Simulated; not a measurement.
# H4I6O2K2, r2SCAN: a self-consistent calculation at fixed positions

Program: an electronic-structure code (development build), plane waves with its own PAW datasets. The cell is a known structure type with other elements put in, at an estimated volume, with no exact symmetry. It was generated, and needn't be a real material.

## Input

Lengths are in Å, energies in eV and positions fractional. Keys for the starting density, mixing and convergence are left out.

```yaml
crystal:
  lattice:
    - [4.62238649, 0.00829748, -0.03450059]
    - [0.01800805, 10.17118145, -0.09720307]
    - [0.25143742, -0.08308223, 8.48620657]
  atoms:
    - { symbol: H, position: [0.39826, 0.797383, 0.380818] }
    - { symbol: H, position: [0.872001, 0.199388, 0.873792] }
    - { symbol: H, position: [0.348502, 0.651567, 0.335118] }
    - { symbol: H, position: [0.876382, 0.353285, 0.839094] }
    - { symbol: I, position: [0.391208, 0.036026, 0.000778] }
    - { symbol: I, position: [0.897987, 0.975601, 0.499851] }
    - { symbol: O, position: [0.395164, 0.724927, 0.298752] }
    - { symbol: O, position: [0.912048, 0.268113, 0.795295] }
    - { symbol: I, position: [0.918489, 0.443401, 0.407541] }
    - { symbol: I, position: [0.419913, 0.552537, 0.907903] }
    - { symbol: K, position: [0.907641, 0.759933, 0.118034] }
    - { symbol: K, position: [0.381829, 0.232538, 0.619782] }
    - { symbol: I, position: [0.164838, 0.249173, 0.200841] }
    - { symbol: I, position: [0.671242, 0.756162, 0.704844] }
kpoints:
  mp_grid: { grid: [4, 2, 2], shift: [0.0, 0.0, 0.5] }
magnetization:
  spin_polarized: false
scf:
  occupations: { method: methfessel_paxton, width: 0.0107 }
  lower_state_search: "off"
hamiltonian:
  pseudopotentials: { kind: paw }
  xc: r2scan
basis:
  ecutwfc: 500
```

## Result

- Free energy: -49461.3239 eV per cell, -3532.9517 eV per atom (its zero depends on the PAW datasets)
- Energy extrapolated to zero smearing: -49461.3239 eV per cell
- Valence electrons: 136
- k-points at the start of the run: 8
- Spin: not polarised

Electrons near each atom are the smooth valence density's integral over a sphere (radii in Å: H 0.66, I 1.40, O 0.95, K 1.40). The spheres may overlap, only waves up to 11 Å⁻¹ are summed, and the values aren't ionic charges.

| Atom | Electrons |
|---|---|
| H 1 | 0.94 |
| H 2 | 0.98 |
| H 3 | 1.45 |
| H 4 | 1.09 |
| I 5 | 15.08 |
| I 6 | 15.05 |
| O 7 | 6.11 |
| O 8 | 6.01 |
| I 9 | 15.09 |
| I 10 | 15.06 |
| K 11 | 7.81 |
| K 12 | 7.82 |
| I 13 | 15.02 |
| I 14 | 14.97 |

Long-wave Fourier components of the smooth valence density, as the integral over the cell of the density times exp(-iG·r), in electrons:

| h k l | d, Å | Re | Im |
|---|---|---|---|
| 0 1 0 | 10.170 | 1.33 | -1.55 |
| 0 0 1 | 8.487 | 0.32 | 0.11 |
| 0 1 -1 | 6.579 | 10.1 | -0.75 |
| 0 1 1 | 6.455 | -11.3 | 0.95 |
| 0 2 0 | 5.085 | -6.38 | -1.56 |
| 1 0 0 | 4.621 | 1.75 | -1.42 |
| 0 2 -1 | 4.400 | -6.82 | -21.2 |
| 0 2 1 | 4.325 | 5.42 | -21.0 |
| 0 0 2 | 4.243 | 6.27 | 4.68 |
| 1 1 0 | 4.214 | -20.7 | -16.3 |
| 1 -1 0 | 4.201 | 21.3 | 16.3 |
| 1 0 1 | 4.097 | -39.6 | -44.3 |
| 1 0 -1 | 4.021 | -7.77 | -2.75 |
| 0 1 -2 | 3.943 | 16.4 | 22.7 |

This state isn't known to be the ground state.
